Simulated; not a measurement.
# B2Ho, PBE: a self-consistent calculation at fixed positions

Program: an electronic-structure code (development build), plane waves with its own PAW datasets. The cell is a known structure type with other elements put in, then strained and with its atoms displaced. It was generated, and needn't be a real material.

## Input

Lengths are in Å, energies in eV and positions fractional. Keys for the starting density, mixing and convergence are left out.

```yaml
crystal:
  lattice:
    - [1.692349, 2.924548, -0.002543]
    - [-1.703095, 2.930752, 0.002295]
    - [-0.005206, -0.000154, 3.663282]
  atoms:
    - { symbol: B, position: [0.330087, 0.337773, 0.490566] }
    - { symbol: B, position: [0.676719, 0.662269, 0.503489] }
    - { symbol: Ho, position: [0.005074, 0.998938, 0.999191] }
kpoints:
  mp_grid: { grid: [6, 6, 5], shift: [0.5, 0.0, 0.5] }
magnetization:
  spin_polarized: false
scf:
  occupations: { method: fermi_dirac }
  lower_state_search: "off"
hamiltonian:
  pseudopotentials: { kind: paw }
  xc: pbe
basis:
  ecutwfc: 420
```

## Result

- Free energy: -11629.9300 eV per cell, -3876.6433 eV per atom (its zero depends on the PAW datasets)
- Energy extrapolated to zero smearing: -11629.6232 eV per cell
- Valence electrons: 27
- k-points at the start of the run: 90
- Spin: not polarised

Electrons near each atom are the smooth valence density's integral over a sphere (radii in Å: B 1.15, Ho 1.40). The spheres may overlap, only waves up to 11 Å⁻¹ are summed, and the values aren't ionic charges.

| Atom | Electrons |
|---|---|
| B 1 | 2.85 |
| B 2 | 2.85 |
| Ho 3 | 19.16 |

Long-wave Fourier components of the smooth valence density, as the integral over the cell of the density times exp(-iG·r), in electrons:

| h k l | d, Å | Re | Im |
|---|---|---|---|
| 0 0 1 | 3.663 | 11.7 | 0.01 |
| 0 1 0 | 2.942 | 11.9 | 0.09 |
| 1 0 0 | 2.933 | 12.1 | -0.40 |
| 1 1 0 | 2.928 | 11.9 | -0.31 |
| 0 1 1 | 2.296 | 11.6 | 0.14 |
| 1 0 -1 | 2.292 | 11.6 | -0.43 |
| 0 1 -1 | 2.291 | 11.7 | 0.00 |
| 1 1 -1 | 2.287 | 11.5 | -0.36 |
| 1 1 1 | 2.287 | 11.7 | -0.22 |
| 1 0 1 | 2.287 | 11.5 | -0.29 |
| 0 0 2 | 1.832 | 8.83 | 0.11 |
| 1 -1 0 | 1.698 | 7.72 | -0.29 |
| 1 2 0 | 1.695 | 7.71 | -0.14 |
| 2 1 0 | 1.689 | 7.63 | -0.43 |

This state isn't known to be the ground state. Spin polarisation was switched off, and a magnetic state may lie much lower.
